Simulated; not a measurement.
# LuS2Cs, PBE: a self-consistent calculation at fixed positions

Program: an electronic-structure code (development build), plane waves with its own PAW datasets. The cell is a known structure type with other elements put in, at an estimated volume, with no exact symmetry. It was generated, and needn't be a real material.

## Input

Lengths are in Å, energies in eV and positions fractional. Keys for the starting density, mixing and convergence are left out.

```yaml
crystal:
  lattice:
    - [1.9809755, 3.50433988, 0.03420629]
    - [-1.96160024, 3.49315314, -0.02290002]
    - [0.1024697, -2.32004612, 7.53122712]
  atoms:
    - { symbol: Lu, position: [0.511263, 0.467108, 0.505671] }
    - { symbol: S, position: [0.171115, 0.257818, 0.701446] }
    - { symbol: S, position: [0.74947, 0.752473, 0.303755] }
    - { symbol: Cs, position: [0.960845, 0.014437, 0.999358] }
kpoints:
  mp_grid: { grid: [5, 5, 3], shift: [0.5, 0.5, 0.0] }
magnetization:
  spin_polarized: false
scf:
  occupations: { method: fermi_dirac }
  lower_state_search: "off"
hamiltonian:
  pseudopotentials: { kind: paw }
  xc: pbe
basis:
  ecutwfc: 420
```

## Result

- Free energy: -22214.0874 eV per cell, -5553.5218 eV per atom (its zero depends on the PAW datasets)
- Energy extrapolated to zero smearing: -22214.0874 eV per cell
- Valence electrons: 46
- k-points at the start of the run: 38
- Spin: not polarised

Electrons near each atom are the smooth valence density's integral over a sphere (radii in Å: Lu 1.40, S 1.32, Cs 1.40). The spheres may overlap, only waves up to 11 Å⁻¹ are summed, and the values aren't ionic charges.

| Atom | Electrons |
|---|---|
| Lu 1 | 22.81 |
| S 2 | 5.44 |
| S 3 | 5.41 |
| Cs 4 | 6.76 |

Long-wave Fourier components of the smooth valence density, as its integral over the cell times exp(-iG·r), in electrons:

| h k l | d, Å | Re | Im |
|---|---|---|---|
| 0 0 1 | 7.533 | -19.2 | 0.90 |
| 0 0 2 | 3.766 | 17.6 | -1.13 |
| 1 1 -1 | 3.456 | -13.8 | -2.42 |
| 1 0 0 | 3.417 | -13.0 | 2.64 |
| 0 1 0 | 3.375 | -14.2 | -4.09 |
| 1 1 0 | 3.345 | 15.5 | 1.68 |
| 0 1 -1 | 3.300 | 15.2 | 4.11 |
| 1 0 -1 | 3.268 | 15.4 | -1.44 |
| 1 0 1 | 2.975 | 24.2 | -0.02 |
| 1 1 -2 | 2.970 | 24.4 | 5.16 |
| 0 1 1 | 2.899 | 24.2 | 2.37 |
| 1 1 1 | 2.771 | -11.4 | -0.75 |
| 0 1 -2 | 2.762 | -10.4 | -4.75 |
| 1 0 -2 | 2.704 | -12.2 | 1.06 |

This state isn't known to be the ground state.
